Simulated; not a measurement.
# Ga2F5Te, r2SCAN: a self-consistent calculation at fixed positions

Program: an electronic-structure code (development build), plane waves with its own PAW datasets. The cell is a crystal's, with a point defect. It was generated, and needn't be a real material.

## Input

Lengths are in Å, energies in eV and positions fractional. Keys for the starting density, mixing and convergence are left out.

```yaml
crystal:
  lattice:
    - [5.379347, 0.019032, 0.028554]
    - [-2.673191, 4.585461, -0.001643]
    - [-2.659511, 1.534746, 4.618043]
  atoms:
    - { symbol: Ga, position: [0.000483, 0.010734, 0.991615] }
    - { symbol: Ga, position: [0.498411, 0.486551, 0.517313] }
    - { symbol: F, position: [0.148503, 0.636128, 0.2635] }
    - { symbol: Te, position: [0.362196, 0.245833, 0.246744] }
    - { symbol: F, position: [0.753036, 0.869216, 0.257567] }
    - { symbol: F, position: [0.848095, 0.361059, 0.739416] }
    - { symbol: F, position: [0.650293, 0.738477, 0.756584] }
    - { symbol: F, position: [0.252778, 0.137754, 0.741038] }
kpoints:
  mp_grid: { grid: [4, 4, 4], shift: [0.0, 0.5, 0.5] }
magnetization:
  spin_polarized: false
scf:
  occupations: { method: cold, width: 0.0284 }
  lower_state_search: "off"
hamiltonian:
  pseudopotentials: { kind: paw }
  xc: r2scan
basis:
  ecutwfc: 500
```

## Result

- Free energy: -18620.5917 eV per cell, -2327.5740 eV per atom (its zero depends on the PAW datasets)
- Energy extrapolated to zero smearing: -18620.5913 eV per cell
- Valence electrons: 77
- k-points at the start of the run: 32
- Spin: not polarised

Electrons near each atom are the smooth valence density's integral over a sphere (radii in Å: Ga 1.40, F 0.96, Te 1.40). The spheres may overlap, only waves up to 11 Å⁻¹ are summed, and the values aren't ionic charges.

| Atom | Electrons |
|---|---|
| Ga 1 | 12.85 |
| Ga 2 | 13.10 |
| F 3 | 6.72 |
| Te 4 | 14.85 |
| F 5 | 6.72 |
| F 6 | 6.76 |
| F 7 | 6.74 |
| F 8 | 6.76 |

Long-wave Fourier components of the smooth valence density, as its integral over the cell times exp(-iG·r), in electrons:

| h k l | d, Å | Re | Im |
|---|---|---|---|
| 0 0 1 | 4.628 | -1.07 | -4.57 |
| 1 0 0 | 4.431 | -4.14 | -4.31 |
| 1 -1 -1 | 4.382 | 2.86 | 3.52 |
| 0 1 0 | 4.355 | 0.07 | -7.79 |
| 1 -1 0 | 3.862 | 30.4 | -4.49 |
| 1 0 -1 | 3.846 | 30.1 | -2.72 |
| 0 1 1 | 3.841 | 21.0 | -1.30 |
| 1 0 1 | 2.799 | 7.49 | 2.02 |
| 1 -1 -2 | 2.768 | 9.96 | 4.08 |
| 0 1 -1 | 2.762 | 15.4 | 1.34 |
| 2 -1 -1 | 2.689 | 4.01 | -3.30 |
| 1 1 0 | 2.670 | 0.98 | 2.51 |
| 1 -2 -1 | 2.654 | -0.74 | 3.57 |
| 1 -1 1 | 2.388 | 0.17 | 0.62 |

This state isn't known to be the ground state.
